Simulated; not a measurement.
# O6Ba2MoCo, a composed functional: a self-consistent calculation at fixed positions

Program: an electronic-structure code (development build), plane waves with its own PAW datasets. The cell is strained, with displaced atoms. It was generated, and needn't be a real material.

## Input

Lengths are in Å, energies in eV and positions fractional. Keys for the starting density, mixing and convergence are left out.

```yaml
crystal:
  lattice:
    - [-0.041287, 3.925854, 3.860556]
    - [4.147675, -0.133701, 3.952969]
    - [3.930766, 3.801358, 0.083209]
  atoms:
    - { symbol: O, position: [0.737973, 0.257066, 0.268227] }
    - { symbol: O, position: [0.264056, 0.736876, 0.2429] }
    - { symbol: O, position: [0.283832, 0.736518, 0.726815] }
    - { symbol: O, position: [0.739243, 0.280585, 0.716309] }
    - { symbol: O, position: [0.245947, 0.253295, 0.757534] }
    - { symbol: O, position: [0.732796, 0.746548, 0.256261] }
    - { symbol: Ba, position: [0.236997, 0.264618, 0.237147] }
    - { symbol: Ba, position: [0.744903, 0.755512, 0.734846] }
    - { symbol: Mo, position: [0.484349, 0.499688, 0.500957] }
    - { symbol: Co, position: [0.00837, 0.007292, 0.997267] }
kpoints:
  mp_grid: { grid: [4, 4, 4], shift: [0.0, 0.0, 0.0] }
magnetization:
  spin_polarized: false
scf:
  occupations: { method: tetrahedron }
  lower_state_search: "off"
hamiltonian:
  pseudopotentials: { kind: paw }
  xc: { exchange: r2scan, correlation: pbesol }
basis:
  ecutwfc: 500
```

## Result

- Free energy: -25487.3919 eV per cell, -2548.7392 eV per atom (its zero depends on the PAW datasets)
- Valence electrons: 87
- k-points at the start of the run: 36
- Spin: not polarised

Electrons near each atom are the smooth valence density's integral over a sphere (radii in Å: O 0.95, Ba 1.40, Mo 1.40, Co 1.39). The spheres may overlap, only waves up to 11 Å⁻¹ are summed, and the values aren't ionic charges.

| Atom | Electrons |
|---|---|
| O 1 | 5.79 |
| O 2 | 5.82 |
| O 3 | 5.80 |
| O 4 | 5.82 |
| O 5 | 5.85 |
| O 6 | 5.80 |
| Ba 7 | 7.46 |
| Ba 8 | 7.46 |
| Mo 9 | 14.07 |
| Co 10 | 16.88 |

Long-wave Fourier components of the smooth valence density, as its integral over the cell times exp(-iG·r), in electrons:

| h k l | d, Å | Re | Im |
|---|---|---|---|
| 0 1 0 | 4.726 | 1.49 | -0.58 |
| 1 0 0 | 4.582 | 1.82 | -1.59 |
| 1 1 1 | 4.524 | 2.96 | -2.09 |
| 0 0 1 | 4.399 | 2.09 | 0.12 |
| 0 1 1 | 4.050 | 23.5 | -0.76 |
| 1 0 1 | 3.924 | 23.5 | -2.62 |
| 1 1 0 | 3.862 | 23.1 | -2.22 |
| 1 -1 0 | 2.914 | 17.4 | 2.36 |
| 1 2 1 | 2.859 | 16.6 | -0.80 |
| 0 1 -1 | 2.753 | 16.3 | -0.37 |
| 2 1 1 | 2.752 | 15.8 | -1.60 |
| 1 0 -1 | 2.735 | 16.1 | -1.72 |
| 1 1 2 | 2.732 | 15.9 | -0.85 |
| 0 2 1 | 2.502 | 5.66 | -0.73 |

This state isn't known to be the ground state.
